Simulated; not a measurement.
# Co2YSe2, r2SCAN: a self-consistent calculation at fixed positions

Program: an electronic-structure code (development build), plane waves with its own PAW datasets. The cell is disordered. It was generated, and needn't be a real material.

## Input

Lengths are in Å, energies in eV and positions fractional. Keys for the starting density, mixing and convergence are left out.

```yaml
crystal:
  lattice:
    - [4.819389, 0.202062, 0.0066]
    - [-0.124656, 4.900192, 0.081356]
    - [0.186602, 0.015099, 4.247904]
  atoms:
    - { symbol: Co, position: [0.009257, 0.900646, 0.54101] }
    - { symbol: Co, position: [0.267414, 0.431851, 0.092848] }
    - { symbol: "Y", position: [0.595297, 0.940222, 0.06314] }
    - { symbol: Se, position: [0.414013, 0.597037, 0.589952] }
    - { symbol: Se, position: [0.813041, 0.425066, 0.324758] }
kpoints:
  mp_grid: { grid: [4, 4, 4], shift: [0.5, 0.5, 0.5] }
magnetization:
  spin_polarized: false
scf:
  occupations: { method: fermi_dirac }
  lower_state_search: "off"
hamiltonian:
  pseudopotentials: { kind: paw }
  xc: r2scan
basis:
  ecutwfc: 500
```

## Result

- Free energy: -25077.5193 eV per cell, -5015.5039 eV per atom (its zero depends on the PAW datasets)
- Energy extrapolated to zero smearing: -25077.4278 eV per cell
- Valence electrons: 77
- k-points at the start of the run: 32
- Spin: not polarised

Electrons near each atom are the smooth valence density's integral over a sphere (radii in Å: Co 1.39, Y 1.40, Se 1.40). The spheres may overlap, only waves up to 11 Å⁻¹ are summed, and the values aren't ionic charges.

| Atom | Electrons |
|---|---|
| Co 1 | 16.30 |
| Co 2 | 16.66 |
| Y 3 | 8.83 |
| Se 4 | 15.38 |
| Se 5 | 15.21 |

Long-wave Fourier components of the smooth valence density, as its integral over the cell times exp(-iG·r), in electrons:

| h k l | d, Å | Re | Im |
|---|---|---|---|
| 0 1 0 | 4.901 | -17.4 | 7.06 |
| 1 0 0 | 4.818 | 0.54 | -5.86 |
| 0 0 1 | 4.247 | -12.0 | -11.7 |
| 1 1 0 | 3.463 | 13.9 | 8.77 |
| 1 -1 0 | 3.409 | 9.81 | 11.1 |
| 1 0 1 | 3.260 | -5.16 | -10.2 |
| 0 1 1 | 3.239 | -15.2 | -1.95 |
| 0 1 -1 | 3.181 | 9.17 | -24.3 |
| 1 0 -1 | 3.117 | -18.1 | -3.84 |
| 1 1 1 | 2.745 | -29.7 | 20.6 |
| 1 -1 1 | 2.684 | -7.94 | 23.4 |
| 1 -1 -1 | 2.634 | -4.28 | 5.28 |
| 1 1 -1 | 2.626 | -21.7 | -1.68 |
| 0 2 0 | 2.450 | 22.5 | 20.7 |

This state isn't known to be the ground state.
